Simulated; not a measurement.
# Se4Sb4I4, r2SCAN: a self-consistent calculation at fixed positions

Program: an electronic-structure code (development build), plane waves with its own PAW datasets. The cell is a known structure type with other elements put in, at an estimated volume. It was generated, and needn't be a real material.

## Input

Lengths are in Å, energies in eV and positions fractional. Keys for the starting density, mixing and convergence are left out.

```yaml
crystal:
  lattice:
    - [8.635222, 0.0, 0.0]
    - [0.0, 10.266996, 0.0]
    - [0.0, 0.0, 4.155447]
  atoms:
    - { symbol: Se, position: [0.8404, 0.0498, 0.25] }
    - { symbol: Se, position: [0.1596, 0.9502, 0.75] }
    - { symbol: Se, position: [0.3404, 0.4502, 0.25] }
    - { symbol: Se, position: [0.6596, 0.5498, 0.75] }
    - { symbol: Sb, position: [0.1189, 0.1243, 0.25] }
    - { symbol: Sb, position: [0.8811, 0.8757, 0.75] }
    - { symbol: Sb, position: [0.6189, 0.3757, 0.25] }
    - { symbol: Sb, position: [0.3811, 0.6243, 0.75] }
    - { symbol: I, position: [0.508, 0.8276, 0.25] }
    - { symbol: I, position: [0.492, 0.1724, 0.75] }
    - { symbol: I, position: [0.008, 0.6724, 0.25] }
    - { symbol: I, position: [0.992, 0.3276, 0.75] }
kpoints:
  mp_grid: { grid: [2, 2, 4], shift: [0.5, 0.5, 0.5] }
magnetization:
  spin_polarized: false
scf:
  occupations: { method: fermi_dirac }
  lower_state_search: "off"
hamiltonian:
  pseudopotentials: { kind: paw }
  xc: r2scan
basis:
  ecutwfc: 500
```

## Result

- Free energy: -78025.0510 eV per cell, -6502.0876 eV per atom (its zero depends on the PAW datasets)
- Energy extrapolated to zero smearing: -78025.0510 eV per cell
- Valence electrons: 192
- k-points at the start of the run: 2
- Spin: not polarised

Electrons near each atom are the smooth valence density's integral over a sphere (radii in Å: Se 1.40, Sb 1.40, I 1.40). The spheres may overlap, only waves up to 11 Å⁻¹ are summed, and the values aren't ionic charges.

| Atom | Electrons |
|---|---|
| Se 1 | 15.07 |
| Se 2 | 15.07 |
| Se 3 | 15.07 |
| Se 4 | 15.07 |
| Sb 5 | 12.95 |
| Sb 6 | 12.95 |
| Sb 7 | 12.95 |
| Sb 8 | 12.95 |
| I 9 | 15.09 |
| I 10 | 15.09 |
| I 11 | 15.09 |
| I 12 | 15.09 |

Long-wave Fourier components of the smooth valence density, as its integral over the cell times exp(-iG·r), in electrons:

| h k l | d, Å | Re | Im |
|---|---|---|---|
| 1 1 0 | 6.609 | 28.8 | 0.00 |
| 1 -1 0 | 6.609 | 28.8 | 0.00 |
| 0 2 0 | 5.133 | 13.7 | 0.00 |
| 1 2 0 | 4.413 | -6.65 | 0.00 |
| 1 -2 0 | 4.413 | 6.65 | 0.00 |
| 2 0 0 | 4.318 | 32.8 | 0.00 |
| 2 1 0 | 3.980 | -11.4 | 0.00 |
| 2 -1 0 | 3.980 | 11.4 | 0.00 |
| 0 1 1 | 3.852 | -1.81 | 0.00 |
| 0 1 -1 | 3.852 | 1.81 | 0.00 |
| 1 1 1 | 3.518 | 20.2 | 0.00 |
| 1 1 -1 | 3.518 | -20.2 | 0.00 |
| 1 -1 1 | 3.518 | 20.2 | 0.00 |
| 1 -1 -1 | 3.518 | -20.2 | 0.00 |

This state isn't known to be the ground state.
